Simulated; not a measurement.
# La4Sn2Zn10, r2SCAN: a self-consistent calculation at fixed positions

Program: an electronic-structure code (development build), plane waves with its own PAW datasets. The cell is a crystal's, with a point defect. It was generated, and needn't be a real material.

## Input

Lengths are in Å, energies in eV and positions fractional. Keys for the starting density, mixing and convergence are left out.

```yaml
crystal:
  lattice:
    - [4.681889, -0.015965, 0.122574]
    - [2.370331, -8.561863, 0.057181]
    - [-0.246026, -0.004478, -9.36086]
  atoms:
    - { symbol: La, position: [0.820941, 0.423652, 0.719533] }
    - { symbol: La, position: [0.185226, 0.584714, 0.273233] }
    - { symbol: La, position: [0.000361, 0.96248, 0.015863] }
    - { symbol: La, position: [0.927784, 0.013456, 0.492708] }
    - { symbol: Sn, position: [0.386637, 0.119905, 0.794492] }
    - { symbol: Zn, position: [0.550697, 0.851338, 0.238117] }
    - { symbol: Zn, position: [0.211125, 0.582269, 0.880084] }
    - { symbol: Zn, position: [0.771772, 0.389436, 0.382397] }
    - { symbol: Zn, position: [0.770574, 0.38281, 0.116231] }
    - { symbol: Zn, position: [0.188216, 0.620596, 0.625246] }
    - { symbol: Zn, position: [0.380444, 0.259385, 0.042117] }
    - { symbol: Zn, position: [0.636229, 0.660471, 0.479419] }
    - { symbol: Sn, position: [0.662593, 0.682116, 0.033629] }
    - { symbol: Zn, position: [0.365526, 0.327062, 0.533364] }
    - { symbol: Zn, position: [0.612466, 0.775085, 0.72265] }
    - { symbol: Zn, position: [0.453369, 0.200297, 0.25858] }
kpoints:
  mp_grid: { grid: [4, 2, 2], shift: [0.0, 0.0, 0.0] }
magnetization:
  spin_polarized: false
scf:
  occupations: { method: fermi_dirac }
  lower_state_search: "off"
hamiltonian:
  pseudopotentials: { kind: paw }
  xc: r2scan
basis:
  ecutwfc: 500
```

## Result

- Free energy: -70396.7476 eV per cell, -4399.7967 eV per atom (its zero depends on the PAW datasets)
- Energy extrapolated to zero smearing: -70396.6077 eV per cell
- Valence electrons: 192
- k-points at the start of the run: 12
- Spin: not polarised

Electrons near each atom are the smooth valence density's integral over a sphere (radii in Å: La 1.40, Sn 1.40, Zn 1.40). The spheres may overlap, only waves up to 11 Å⁻¹ are summed, and the values aren't ionic charges.

| Atom | Electrons |
|---|---|
| La 1 | 8.27 |
| La 2 | 8.23 |
| La 3 | 8.11 |
| La 4 | 8.05 |
| Sn 5 | 12.30 |
| Zn 6 | 11.33 |
| Zn 7 | 11.25 |
| Zn 8 | 11.41 |
| Zn 9 | 11.28 |
| Zn 10 | 11.40 |
| Zn 11 | 11.54 |
| Zn 12 | 11.40 |
| Sn 13 | 12.48 |
| Zn 14 | 11.27 |
| Zn 15 | 11.16 |
| Zn 16 | 11.39 |

Long-wave Fourier components of the smooth valence density, as its integral over the cell times exp(-iG·r), in electrons:

| h k l | d, Å | Re | Im |
|---|---|---|---|
| 0 0 1 | 9.351 | 0.17 | -4.77 |
| 0 1 0 | 8.554 | -29.3 | 1.02 |
| 0 1 1 | 6.315 | -3.00 | -2.39 |
| 0 1 -1 | 6.308 | 20.8 | -0.13 |
| 0 0 2 | 4.676 | 1.89 | -10.6 |
| 1 1 0 | 4.519 | -20.3 | 1.17 |
| 1 0 0 | 4.503 | -34.4 | 5.81 |
| 0 2 0 | 4.277 | -19.5 | -8.57 |
| 1 1 -1 | 4.152 | -1.25 | 5.20 |
| 1 0 -1 | 4.141 | -19.8 | -12.2 |
| 0 1 2 | 4.105 | -8.00 | 1.75 |
| 0 1 -2 | 4.101 | -12.8 | -5.82 |
| 1 1 1 | 3.991 | -13.9 | -5.47 |
| 1 0 1 | 3.979 | 16.5 | 4.23 |

This state isn't known to be the ground state.
